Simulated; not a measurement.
# Sm2P4Cu2, r2SCAN: a self-consistent calculation at fixed positions

Program: an electronic-structure code (development build), plane waves with its own PAW datasets. The cell matches entry 1536027 of the Crystallography Open Database, at 1.019 times its volume per atom.

## Input

Lengths are in Å, energies in eV and positions fractional. Keys for the starting density, mixing and convergence are left out.

```yaml
crystal:
  lattice:
    - [0.0, 3.863289, 0.0]
    - [3.863289, 0.0, 0.0]
    - [1.931644, 1.931644, -9.776968]
  atoms:
    - { symbol: Sm, position: [0.117, 0.117, 0.766] }
    - { symbol: Sm, position: [0.883, 0.883, 0.234] }
    - { symbol: P, position: [0.342, 0.342, 0.316] }
    - { symbol: P, position: [0.658, 0.658, 0.684] }
    - { symbol: Cu, position: [0.75, 0.25, 0.5] }
    - { symbol: Cu, position: [0.25, 0.75, 0.5] }
    - { symbol: P, position: [0.5, 0.0, 0.0] }
    - { symbol: P, position: [0.0, 0.5, 0.0] }
kpoints:
  mp_grid: { grid: [5, 5, 2], shift: [0.0, 0.0, 0.5] }
magnetization:
  spin_polarized: false
scf:
  occupations: { method: fermi_dirac, width: 0.0156 }
hamiltonian:
  pseudopotentials: { kind: paw }
  xc: r2scan
basis:
  ecutwfc: 500
```

## Result

- Free energy: -32811.3539 eV per cell, -4101.4192 eV per atom (its zero depends on the PAW datasets)
- Energy extrapolated to zero smearing: -32811.3499 eV per cell
- Valence electrons: 90
- k-points at the start of the run: 25 (the crystal's symmetry wasn't imposed)
- Spin: not polarised

Electrons near each atom are the smooth valence density's integral over a sphere (radii in Å: Sm 1.40, P 1.39, Cu 1.40). The spheres may overlap, only waves up to 11 Å⁻¹ are summed, and the values aren't ionic charges.

| Atom | Electrons |
|---|---|
| Sm 1 | 13.74 |
| Sm 2 | 13.74 |
| P 3 | 4.61 |
| P 4 | 4.61 |
| Cu 5 | 18.47 |
| Cu 6 | 18.47 |
| P 7 | 4.33 |
| P 8 | 4.33 |

Long-wave Fourier components of the smooth valence density, as its integral over the cell times exp(-iG·r), in electrons:

| h k l | d, Å | Re | Im |
|---|---|---|---|
| 0 0 1 | 9.777 | -28.5 | 0.00 |
| 0 0 2 | 4.888 | 12.1 | 0.00 |
| 0 1 0 | 3.790 | 12.6 | 0.01 |
| 1 0 0 | 3.790 | 12.6 | -0.02 |
| 0 1 1 | 3.790 | 12.6 | -0.02 |
| 1 0 1 | 3.790 | 12.6 | 0.00 |
| 0 1 -1 | 3.323 | -6.89 | 0.00 |
| 1 0 -1 | 3.323 | -6.88 | -0.01 |
| 0 1 2 | 3.323 | -6.88 | -0.01 |
| 1 0 2 | 3.323 | -6.89 | 0.00 |
| 0 0 3 | 3.259 | -27.7 | 0.00 |
| 0 1 -2 | 2.748 | -14.2 | -0.01 |
| 1 0 -2 | 2.748 | -14.3 | 0.01 |
| 0 1 3 | 2.748 | -14.3 | 0.01 |

This state isn't known to be the ground state.
